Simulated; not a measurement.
# Bi2O4WBr, a composed functional: a self-consistent calculation at fixed positions

Program: an electronic-structure code (development build), plane waves with its own PAW datasets. The cell is a known structure type with other elements put in, at an estimated volume. It was generated, and needn't be a real material.

## Input

Lengths are in Å, energies in eV and positions fractional. Keys for the starting density, mixing and convergence are left out.

```yaml
crystal:
  lattice:
    - [3.764958, 0.0, 0.0]
    - [0.0, 3.764958, 0.0]
    - [0.0, 0.0, 8.904427]
  atoms:
    - { symbol: Bi, position: [0.5, 0.5, 0.7284] }
    - { symbol: Bi, position: [0.5, 0.5, 0.2716] }
    - { symbol: O, position: [0.5, 0.0, 0.847] }
    - { symbol: O, position: [0.0, 0.5, 0.847] }
    - { symbol: O, position: [0.5, 0.0, 0.153] }
    - { symbol: O, position: [0.0, 0.5, 0.153] }
    - { symbol: W, position: [0.0, 0.0, 0.0] }
    - { symbol: Br, position: [0.0, 0.0, 0.5] }
kpoints:
  mp_grid: { grid: [5, 5, 2], shift: [0.0, 0.0, 0.5] }
magnetization:
  spin_polarized: false
scf:
  occupations: { method: fermi_dirac, width: 0.0891 }
  lower_state_search: "off"
hamiltonian:
  pseudopotentials: { kind: paw }
  xc:
    exchange: { pbe: { weight: 1.0, kappa: 1.223, mu: 0.133 } }
    correlation: pbe
basis:
  ecutwfc: 420
```

## Result

- Free energy: -39732.1307 eV per cell, -4966.5163 eV per atom (its zero depends on the PAW datasets)
- Energy extrapolated to zero smearing: -39732.0548 eV per cell
- Valence electrons: 75
- k-points at the start of the run: 6
- Spin: not polarised

Electrons near each atom are the smooth valence density's integral over a sphere (radii in Å: Bi 1.40, O 0.95, W 1.40, Br 1.40). The spheres may overlap, only waves up to 11 Å⁻¹ are summed, and the values aren't ionic charges.

| Atom | Electrons |
|---|---|
| Bi 1 | 12.93 |
| Bi 2 | 12.93 |
| O 3 | 5.69 |
| O 4 | 5.69 |
| O 5 | 5.69 |
| O 6 | 5.69 |
| W 7 | 12.06 |
| Br 8 | 6.08 |

Long-wave Fourier components of the smooth valence density, as its integral over the cell times exp(-iG·r), in electrons:

| h k l | d, Å | Re | Im |
|---|---|---|---|
| 0 0 1 | 8.904 | 16.1 | 0.00 |
| 0 0 2 | 4.452 | -13.0 | 0.00 |
| 0 1 0 | 3.765 | -6.22 | 0.00 |
| 1 0 0 | 3.765 | -6.22 | 0.00 |
| 0 1 1 | 3.468 | 7.29 | 0.00 |
| 0 1 -1 | 3.468 | 7.29 | 0.00 |
| 1 0 1 | 3.468 | 7.29 | 0.00 |
| 1 0 -1 | 3.468 | 7.29 | 0.00 |
| 0 0 3 | 2.968 | -6.45 | 0.00 |
| 0 1 2 | 2.875 | 23.9 | 0.00 |
| 0 1 -2 | 2.875 | 23.9 | 0.00 |
| 1 0 2 | 2.875 | 23.9 | 0.00 |
| 1 0 -2 | 2.875 | 23.9 | 0.00 |
| 1 1 0 | 2.662 | 5.92 | 0.00 |

This state isn't known to be the ground state.
